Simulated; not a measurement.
# Ni2Se2, r2SCAN: a self-consistent calculation at fixed positions

Program: an electronic-structure code (development build), plane waves with its own PAW datasets. The cell is a known structure type with other elements put in, then strained and with its atoms displaced. It was generated, and needn't be a real material.

## Input

Lengths are in Å, energies in eV and positions fractional. Keys for the starting density, mixing and convergence are left out.

```yaml
crystal:
  lattice:
    - [3.657101, -0.007813, -0.006186]
    - [-1.835317, 3.153876, 0.020526]
    - [-0.009704, 0.031576, 5.699709]
  atoms:
    - { symbol: Ni, position: [0.03294, 0.05855, 0.979928] }
    - { symbol: Ni, position: [0.102068, 0.046926, 0.462351] }
    - { symbol: Se, position: [0.327833, 0.690079, 0.336618] }
    - { symbol: Se, position: [0.633912, 0.35053, 0.808397] }
kpoints:
  mp_grid: { grid: [6, 6, 3], shift: [0.0, 0.0, 0.5] }
magnetization:
  spin_polarized: false
scf:
  occupations: { method: fermi_dirac }
  lower_state_search: "off"
hamiltonian:
  pseudopotentials: { kind: paw }
  xc: r2scan
basis:
  ecutwfc: 500
```

## Result

- Free energy: -22646.4009 eV per cell, -5661.6002 eV per atom (its zero depends on the PAW datasets)
- Energy extrapolated to zero smearing: -22646.3360 eV per cell
- Valence electrons: 68
- k-points at the start of the run: 56
- Spin: not polarised

Electrons near each atom are the smooth valence density's integral over a sphere (radii in Å: Ni 1.38, Se 1.40). The spheres may overlap, only waves up to 11 Å⁻¹ are summed, and the values aren't ionic charges.

| Atom | Electrons |
|---|---|
| Ni 1 | 17.72 |
| Ni 2 | 18.19 |
| Se 3 | 15.54 |
| Se 4 | 15.24 |

Long-wave Fourier components of the smooth valence density, as the integral over the cell of the density times exp(-iG·r), in electrons:

| h k l | d, Å | Re | Im |
|---|---|---|---|
| 0 0 1 | 5.699 | -1.92 | -0.69 |
| 1 -1 0 | 3.169 | 17.3 | -4.99 |
| 1 0 0 | 3.157 | 12.0 | -12.8 |
| 0 1 0 | 3.150 | 15.6 | -7.69 |
| 0 0 2 | 2.850 | 12.0 | 25.8 |
| 1 -1 -1 | 2.779 | -11.2 | -3.70 |
| 0 1 1 | 2.770 | 15.3 | -12.8 |
| 1 0 1 | 2.765 | -13.9 | 9.28 |
| 1 -1 1 | 2.760 | 18.3 | 1.21 |
| 1 0 -1 | 2.759 | 18.9 | 15.4 |
| 0 1 -1 | 2.744 | -15.8 | -5.06 |
| 1 -1 -2 | 2.128 | 22.4 | -0.25 |
| 0 1 2 | 2.125 | 24.5 | -3.77 |
| 1 0 2 | 2.118 | 30.0 | -9.60 |

This state isn't known to be the ground state. Spin polarisation was switched off, and a magnetic state may lie much lower.
